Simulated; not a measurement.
# Mg2Sb4S8, LDA: a self-consistent calculation at fixed positions

Program: an electronic-structure code (development build), plane waves with its own PAW datasets. The cell is a known structure type with other elements put in, at an estimated volume. It was generated, and needn't be a real material.

## Input

Lengths are in Å, energies in eV and positions fractional. Keys for the starting density, mixing and convergence are left out.

```yaml
crystal:
  lattice:
    - [0.0, 5.419856, 5.419856]
    - [5.419856, 0.0, 5.419856]
    - [5.419856, 5.419856, 0.0]
  atoms:
    - { symbol: Mg, position: [0.0, 0.0, 0.0] }
    - { symbol: Mg, position: [0.25, 0.25, 0.25] }
    - { symbol: Sb, position: [0.625, 0.625, 0.625] }
    - { symbol: Sb, position: [0.125, 0.625, 0.625] }
    - { symbol: Sb, position: [0.625, 0.625, 0.125] }
    - { symbol: Sb, position: [0.625, 0.125, 0.625] }
    - { symbol: S, position: [0.384, 0.384, 0.384] }
    - { symbol: S, position: [0.402, 0.866, 0.866] }
    - { symbol: S, position: [0.384, 0.384, 0.848] }
    - { symbol: S, position: [0.866, 0.402, 0.866] }
    - { symbol: S, position: [0.848, 0.384, 0.384] }
    - { symbol: S, position: [0.866, 0.866, 0.866] }
    - { symbol: S, position: [0.384, 0.848, 0.384] }
    - { symbol: S, position: [0.866, 0.866, 0.402] }
kpoints:
  mp_grid: { grid: [3, 3, 3], shift: [0.0, 0.0, 0.0] }
magnetization:
  spin_polarized: false
scf:
  occupations: { method: methfessel_paxton, width: 0.1848 }
  lower_state_search: "off"
hamiltonian:
  pseudopotentials: { kind: paw }
  xc: lda
basis:
  ecutwfc: 420
```

## Result

- Free energy: -36109.3408 eV per cell, -2579.2386 eV per atom (its zero depends on the PAW datasets)
- Energy extrapolated to zero smearing: -36109.3409 eV per cell
- Valence electrons: 128
- k-points at the start of the run: 4
- Spin: not polarised

Electrons near each atom are the smooth valence density's integral over a sphere (radii in Å: Mg 1.40, Sb 1.40, S 1.32). The spheres may overlap, only waves up to 11 Å⁻¹ are summed, and the values aren't ionic charges.

| Atom | Electrons |
|---|---|
| Mg 1 | 8.93 |
| Mg 2 | 8.93 |
| Sb 3 | 13.10 |
| Sb 4 | 13.10 |
| Sb 5 | 13.10 |
| Sb 6 | 13.10 |
| S 7 | 5.39 |
| S 8 | 5.39 |
| S 9 | 5.39 |
| S 10 | 5.39 |
| S 11 | 5.39 |
| S 12 | 5.39 |
| S 13 | 5.39 |
| S 14 | 5.39 |

Long-wave Fourier components of the smooth valence density, as its integral over the cell times exp(-iG·r), in electrons:

| h k l | d, Å | Re | Im |
|---|---|---|---|
| 0 0 1 | 6.258 | -11.7 | 11.7 |
| 0 1 0 | 6.258 | -11.7 | 11.7 |
| 1 0 0 | 6.258 | -11.7 | 11.7 |
| 1 1 1 | 6.258 | -11.7 | -11.7 |
| 0 1 -1 | 3.832 | 15.8 | 0.00 |
| 1 0 -1 | 3.832 | 15.8 | 0.00 |
| 1 1 2 | 3.832 | 15.8 | 0.00 |
| 1 2 1 | 3.832 | 15.8 | 0.00 |
| 1 -1 0 | 3.832 | 15.8 | 0.00 |
| 2 1 1 | 3.832 | 15.8 | 0.00 |
| 0 1 2 | 3.268 | 20.1 | 20.1 |
| 0 2 1 | 3.268 | 20.1 | 20.1 |
| 1 0 2 | 3.268 | 20.1 | 20.1 |
| 1 1 -1 | 3.268 | 20.1 | -20.1 |

This state isn't known to be the ground state.
